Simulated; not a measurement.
# F3RhP, PBE: a self-consistent calculation at fixed positions

Program: an electronic-structure code (development build), plane waves with its own PAW datasets. The cell is a known structure type with other elements put in, then strained and with its atoms displaced. It was generated, and needn't be a real material.

## Input

Lengths are in Å, energies in eV and positions fractional. Keys for the starting density, mixing and convergence are left out.

```yaml
crystal:
  lattice:
    - [3.870702, 0.12669, 0.017051]
    - [0.12669, 3.922849, -0.014409]
    - [0.017051, -0.014409, 3.814414]
  atoms:
    - { symbol: F, position: [5.4e-05, 0.477893, 0.479351] }
    - { symbol: F, position: [0.464799, 0.011429, 0.487395] }
    - { symbol: F, position: [0.513406, 0.463939, 0.000602] }
    - { symbol: Rh, position: [0.485069, 0.511367, 0.521347] }
    - { symbol: P, position: [0.005951, 0.989335, 0.008613] }
kpoints:
  mp_grid: { grid: [5, 5, 5], shift: [0.5, 0.0, 0.0] }
magnetization:
  spin_polarized: false
scf:
  occupations: { method: fermi_dirac }
  lower_state_search: "off"
hamiltonian:
  pseudopotentials: { kind: paw }
  xc: pbe
basis:
  ecutwfc: 420
```

## Result

- Free energy: -9575.4072 eV per cell, -1915.0814 eV per atom (its zero depends on the PAW datasets)
- Energy extrapolated to zero smearing: -9575.3226 eV per cell
- Valence electrons: 43
- k-points at the start of the run: 63
- Spin: not polarised

Electrons near each atom are the smooth valence density's integral over a sphere (radii in Å: F 0.96, Rh 1.40, P 1.39). The spheres may overlap, only waves up to 11 Å⁻¹ are summed, and the values aren't ionic charges.

| Atom | Electrons |
|---|---|
| F 1 | 6.77 |
| F 2 | 6.75 |
| F 3 | 6.81 |
| Rh 4 | 17.07 |
| P 5 | 3.77 |

Long-wave Fourier components of the smooth valence density, as its integral over the cell times exp(-iG·r), in electrons:

| h k l | d, Å | Re | Im |
|---|---|---|---|
| 0 1 0 | 3.917 | -15.8 | -1.52 |
| 1 0 0 | 3.865 | -15.7 | -2.08 |
| 0 0 1 | 3.814 | -15.7 | 0.28 |
| 1 1 0 | 2.845 | 6.34 | -0.49 |
| 0 1 -1 | 2.743 | 6.12 | 0.41 |
| 1 0 1 | 2.727 | 5.76 | 0.79 |
| 0 1 1 | 2.722 | 5.64 | -1.79 |
| 1 0 -1 | 2.702 | 5.57 | 4.00 |
| 1 -1 0 | 2.666 | 5.60 | -0.85 |
| 1 1 1 | 2.282 | 5.78 | 3.74 |
| 1 1 -1 | 2.279 | 6.05 | -0.22 |
| 1 -1 1 | 2.197 | 5.38 | -0.15 |
| 1 -1 -1 | 2.173 | 5.76 | -3.82 |
| 0 2 0 | 1.958 | 17.7 | 1.31 |

This state isn't known to be the ground state.
